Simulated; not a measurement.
# Ti, r2SCAN: a self-consistent calculation at fixed positions

Program: an electronic-structure code (development build), plane waves with its own PAW datasets. The system is an isolated atom, molecule or cluster in a periodic box.

## Input

Lengths are in Å, energies in eV and positions fractional. Keys for the starting density, mixing and convergence are left out.

```yaml
crystal:
  lattice:
    - [8.38621, 0.0, 0.0]
    - [0.0, 8.38621, 0.0]
    - [0.0, 0.0, 8.38621]
  atoms:
    - { symbol: Ti, position: [0.5, 0.5, 0.5], spin: 2.0 }
kpoints:
  mp_grid: { grid: [1, 1, 1], shift: [0.0, 0.0, 0.0] }
magnetization:
  spin_polarized: true
scf:
  occupations: { method: fermi_dirac, width: 0.0216 }
hamiltonian:
  pseudopotentials: { kind: paw }
  xc: r2scan
basis:
  ecutwfc: 500
```

## Result

- Free energy: -2499.7727 eV per cell, -2499.7727 eV per atom (its zero depends on the PAW datasets)
- Energy extrapolated to zero smearing: -2499.7727 eV per cell
- Valence electrons: 12
- k-points at the start of the run: 1 (the crystal's symmetry wasn't imposed)
- Spin: collinear
- Total spin moment of the cell: about 4.0 μB

Electrons near each atom are the smooth valence density's integral over a sphere (radii in Å: Ti 1.40). The spheres may overlap, only waves up to 11 Å⁻¹ are summed, and the values aren't ionic charges. The spin moments are the program's own, from other spheres that don't overlap.

| Atom | Electrons | Spin moment, μB |
|---|---|---|
| Ti 1 | 10.62 | 3.95 |

Long-wave Fourier components of the smooth valence density, as its integral over the cell times exp(-iG·r), in electrons:

| h k l | d, Å | Re | Im |
|---|---|---|---|
| 0 0 1 | 8.386 | -11.0 | 0.00 |
| 0 1 0 | 8.386 | -11.0 | 0.00 |
| 1 0 0 | 8.386 | -11.0 | 0.00 |
| 0 1 1 | 5.930 | 10.3 | 0.00 |
| 0 1 -1 | 5.930 | 10.2 | 0.00 |
| 1 0 1 | 5.930 | 10.2 | 0.00 |
| 1 0 -1 | 5.930 | 10.3 | 0.00 |
| 1 1 0 | 5.930 | 10.3 | 0.00 |
| 1 -1 0 | 5.930 | 10.2 | 0.00 |
| 1 1 1 | 4.842 | -9.59 | 0.00 |
| 1 1 -1 | 4.842 | -9.59 | 0.00 |
| 1 -1 1 | 4.842 | -9.63 | 0.00 |
| 1 -1 -1 | 4.842 | -9.59 | 0.00 |
| 0 0 2 | 4.193 | 9.11 | 0.00 |

This state isn't known to be the ground state.
